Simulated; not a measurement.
# Ru2Ga2Ho, PBE: a self-consistent calculation at fixed positions

Program: an electronic-structure code (development build), plane waves with its own PAW datasets. The cell is a known structure type with other elements put in, at an estimated volume. It was generated, and needn't be a real material.

## Input

Lengths are in Å, energies in eV and positions fractional. Keys for the starting density, mixing and convergence are left out.

```yaml
crystal:
  lattice:
    - [0.0, 4.277324, 0.0]
    - [4.277324, 0.0, 0.0]
    - [2.138662, 2.138662, -4.906002]
  atoms:
    - { symbol: Ru, position: [0.75, 0.25, 0.5] }
    - { symbol: Ru, position: [0.25, 0.75, 0.5] }
    - { symbol: Ga, position: [0.369, 0.369, 0.262] }
    - { symbol: Ga, position: [0.631, 0.631, 0.738] }
    - { symbol: Ho, position: [0.0, 0.0, 0.0] }
kpoints:
  mp_grid: { grid: [5, 5, 4], shift: [0.0, 0.0, 0.0] }
magnetization:
  spin_polarized: false
scf:
  occupations: { method: fermi_dirac }
  lower_state_search: "off"
hamiltonian:
  pseudopotentials: { kind: paw }
  xc: pbe
basis:
  ecutwfc: 420
```

## Result

- Free energy: -30641.9643 eV per cell, -6128.3929 eV per atom (its zero depends on the PAW datasets)
- Energy extrapolated to zero smearing: -30641.5603 eV per cell
- Valence electrons: 79
- k-points at the start of the run: 33
- Spin: not polarised

Electrons near each atom are the smooth valence density's integral over a sphere (radii in Å: Ru 1.40, Ga 1.40, Ho 1.40). The spheres may overlap, only waves up to 11 Å⁻¹ are summed, and the values aren't ionic charges.

| Atom | Electrons |
|---|---|
| Ru 1 | 15.28 |
| Ru 2 | 15.28 |
| Ga 3 | 12.63 |
| Ga 4 | 12.63 |
| Ho 5 | 18.82 |

Long-wave Fourier components of the smooth valence density, as its integral over the cell times exp(-iG·r), in electrons:

| h k l | d, Å | Re | Im |
|---|---|---|---|
| 0 0 1 | 4.906 | -10.7 | 0.00 |
| 0 1 0 | 3.921 | 1.77 | 0.00 |
| 0 1 1 | 3.921 | 1.77 | 0.00 |
| 1 0 0 | 3.921 | 1.77 | 0.00 |
| 1 0 1 | 3.921 | 1.77 | 0.00 |
| 1 1 1 | 3.025 | 12.4 | 0.00 |
| 1 -1 0 | 3.025 | 12.4 | 0.00 |
| 0 1 2 | 2.598 | 25.2 | 0.00 |
| 0 1 -1 | 2.598 | 25.2 | 0.00 |
| 1 0 2 | 2.598 | 25.2 | 0.00 |
| 1 0 -1 | 2.598 | 25.2 | 0.00 |
| 1 1 0 | 2.575 | 27.3 | 0.00 |
| 1 1 2 | 2.575 | 27.3 | 0.00 |
| 1 -1 1 | 2.575 | 27.3 | 0.00 |

This state isn't known to be the ground state.
